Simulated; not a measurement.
# Pd4Sb4Se4, PBEsol: a self-consistent calculation at fixed positions

Program: an electronic-structure code (development build), plane waves with its own PAW datasets. The cell is strained, with displaced atoms. It was generated, and needn't be a real material.

## Input

Lengths are in Å, energies in eV and positions fractional. Keys for the starting density, mixing and convergence are left out.

```yaml
crystal:
  lattice:
    - [6.293035, 0.020061, 0.026898]
    - [0.020061, 6.301829, -0.000726]
    - [0.026898, -0.000726, 6.222537]
  atoms:
    - { symbol: Pd, position: [0.995245, 0.993508, 0.980874] }
    - { symbol: Pd, position: [0.510214, 0.003623, 0.496619] }
    - { symbol: Pd, position: [0.510014, 0.502886, 0.015649] }
    - { symbol: Pd, position: [0.009537, 0.493743, 0.496194] }
    - { symbol: Sb, position: [0.624702, 0.613627, 0.618645] }
    - { symbol: Sb, position: [0.886217, 0.365681, 0.131307] }
    - { symbol: Sb, position: [0.126841, 0.875282, 0.37815] }
    - { symbol: Sb, position: [0.374198, 0.124015, 0.88305] }
    - { symbol: Se, position: [0.378896, 0.382798, 0.386259] }
    - { symbol: Se, position: [0.115435, 0.618485, 0.885278] }
    - { symbol: Se, position: [0.884459, 0.125823, 0.614979] }
    - { symbol: Se, position: [0.612524, 0.88026, 0.123011] }
kpoints:
  mp_grid: { grid: [3, 3, 3], shift: [0.0, 0.0, 0.5] }
magnetization:
  spin_polarized: false
scf:
  occupations: { method: fermi_dirac, width: 0.0618 }
  lower_state_search: "off"
hamiltonian:
  pseudopotentials: { kind: paw }
  xc: pbesol
basis:
  ecutwfc: 420
```

## Result

- Free energy: -74960.8411 eV per cell, -6246.7368 eV per atom (its zero depends on the PAW datasets)
- Energy extrapolated to zero smearing: -74960.8054 eV per cell
- Valence electrons: 196
- k-points at the start of the run: 14
- Spin: not polarised

Electrons near each atom are the smooth valence density's integral over a sphere (radii in Å: Pd 1.40, Sb 1.40, Se 1.40). The spheres may overlap, only waves up to 11 Å⁻¹ are summed, and the values aren't ionic charges.

| Atom | Electrons |
|---|---|
| Pd 1 | 17.50 |
| Pd 2 | 17.46 |
| Pd 3 | 17.45 |
| Pd 4 | 17.55 |
| Sb 5 | 13.13 |
| Sb 6 | 13.18 |
| Sb 7 | 13.11 |
| Sb 8 | 13.14 |
| Se 9 | 15.12 |
| Se 10 | 15.04 |
| Se 11 | 15.10 |
| Se 12 | 15.08 |

Long-wave Fourier components of the smooth valence density, as its integral over the cell times exp(-iG·r), in electrons:

| h k l | d, Å | Re | Im |
|---|---|---|---|
| 0 1 0 | 6.302 | -0.62 | -1.50 |
| 1 0 0 | 6.293 | 0.73 | 0.17 |
| 0 0 1 | 6.222 | -1.16 | -1.85 |
| 1 1 0 | 4.467 | 0.29 | 3.11 |
| 1 0 1 | 4.444 | -0.01 | 6.82 |
| 1 -1 0 | 4.439 | -0.76 | 5.37 |
| 0 1 -1 | 4.428 | 0.98 | 3.36 |
| 0 1 1 | 4.427 | 1.68 | 7.75 |
| 1 0 -1 | 4.406 | 0.25 | -6.47 |
| 1 1 1 | 3.639 | 17.3 | 1.77 |
| 1 -1 1 | 3.624 | 20.8 | -1.56 |
| 1 1 -1 | 3.619 | 18.6 | -3.51 |
| 1 -1 -1 | 3.603 | 16.8 | -2.93 |
| 0 2 0 | 3.151 | 51.2 | 0.92 |

This state isn't known to be the ground state.
